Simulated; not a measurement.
# Ga4H4Sr2, PBE: a self-consistent calculation at fixed positions

Program: an electronic-structure code (development build), plane waves with its own PAW datasets. The cell is strained, with displaced atoms. It was generated, and needn't be a real material.

## Input

Lengths are in Å, energies in eV and positions fractional. Keys for the starting density, mixing and convergence are left out.

```yaml
crystal:
  lattice:
    - [2.192213, 3.792257, -4.684978]
    - [-2.200642, 3.798218, 0.000887]
    - [2.188479, 3.792291, 4.68326]
  atoms:
    - { symbol: Ga, position: [0.438604, 0.329295, 0.895816] }
    - { symbol: Ga, position: [0.940293, 0.327114, 0.403245] }
    - { symbol: Ga, position: [0.073713, 0.664808, 0.597614] }
    - { symbol: Ga, position: [0.564699, 0.677112, 0.097038] }
    - { symbol: H, position: [0.11087, 0.329851, 0.217228] }
    - { symbol: H, position: [0.6194, 0.319728, 0.722951] }
    - { symbol: H, position: [0.388903, 0.672892, 0.27307] }
    - { symbol: H, position: [0.888066, 0.669103, 0.777567] }
    - { symbol: Sr, position: [0.014217, 0.98269, 0.003887] }
    - { symbol: Sr, position: [0.498297, 4.9e-05, 0.503509] }
kpoints:
  mp_grid: { grid: [3, 5, 3], shift: [0.5, 0.0, 0.5] }
magnetization:
  spin_polarized: false
scf:
  occupations: { method: fermi_dirac }
  lower_state_search: "off"
hamiltonian:
  pseudopotentials: { kind: paw }
  xc: pbe
basis:
  ecutwfc: 420
```

## Result

- Free energy: -22288.0486 eV per cell, -2228.8049 eV per atom (its zero depends on the PAW datasets)
- Energy extrapolated to zero smearing: -22288.0395 eV per cell
- Valence electrons: 76
- k-points at the start of the run: 23
- Spin: not polarised

Electrons near each atom are the smooth valence density's integral over a sphere (radii in Å: Ga 1.40, H 0.66, Sr 1.40). The spheres may overlap, only waves up to 11 Å⁻¹ are summed, and the values aren't ionic charges.

| Atom | Electrons |
|---|---|
| Ga 1 | 12.27 |
| Ga 2 | 12.24 |
| Ga 3 | 12.24 |
| Ga 4 | 12.25 |
| H 5 | 0.67 |
| H 6 | 0.67 |
| H 7 | 0.68 |
| H 8 | 0.66 |
| Sr 9 | 8.04 |
| Sr 10 | 8.04 |

Long-wave Fourier components of the smooth valence density, as its integral over the cell times exp(-iG·r), in electrons:

| h k l | d, Å | Re | Im |
|---|---|---|---|
| 1 0 0 | 5.901 | -0.23 | -1.46 |
| 0 0 1 | 5.897 | -0.23 | 0.46 |
| 1 0 -1 | 4.684 | -26.6 | 1.31 |
| 0 1 1 | 3.975 | 1.08 | 0.64 |
| 1 1 0 | 3.974 | -0.20 | 0.02 |
| 0 1 0 | 3.805 | -9.19 | 0.56 |
| 1 0 1 | 3.796 | -11.0 | -0.38 |
| 1 1 1 | 3.795 | -10.8 | 0.17 |
| 1 -1 -1 | 2.954 | 16.3 | -0.97 |
| 1 1 -1 | 2.953 | 33.0 | -0.47 |
| 2 0 0 | 2.950 | 34.0 | -2.03 |
| 0 1 2 | 2.949 | 33.9 | 0.63 |
| 2 1 0 | 2.949 | 17.7 | -0.79 |
| 0 0 2 | 2.948 | 17.9 | -0.29 |

This state isn't known to be the ground state.
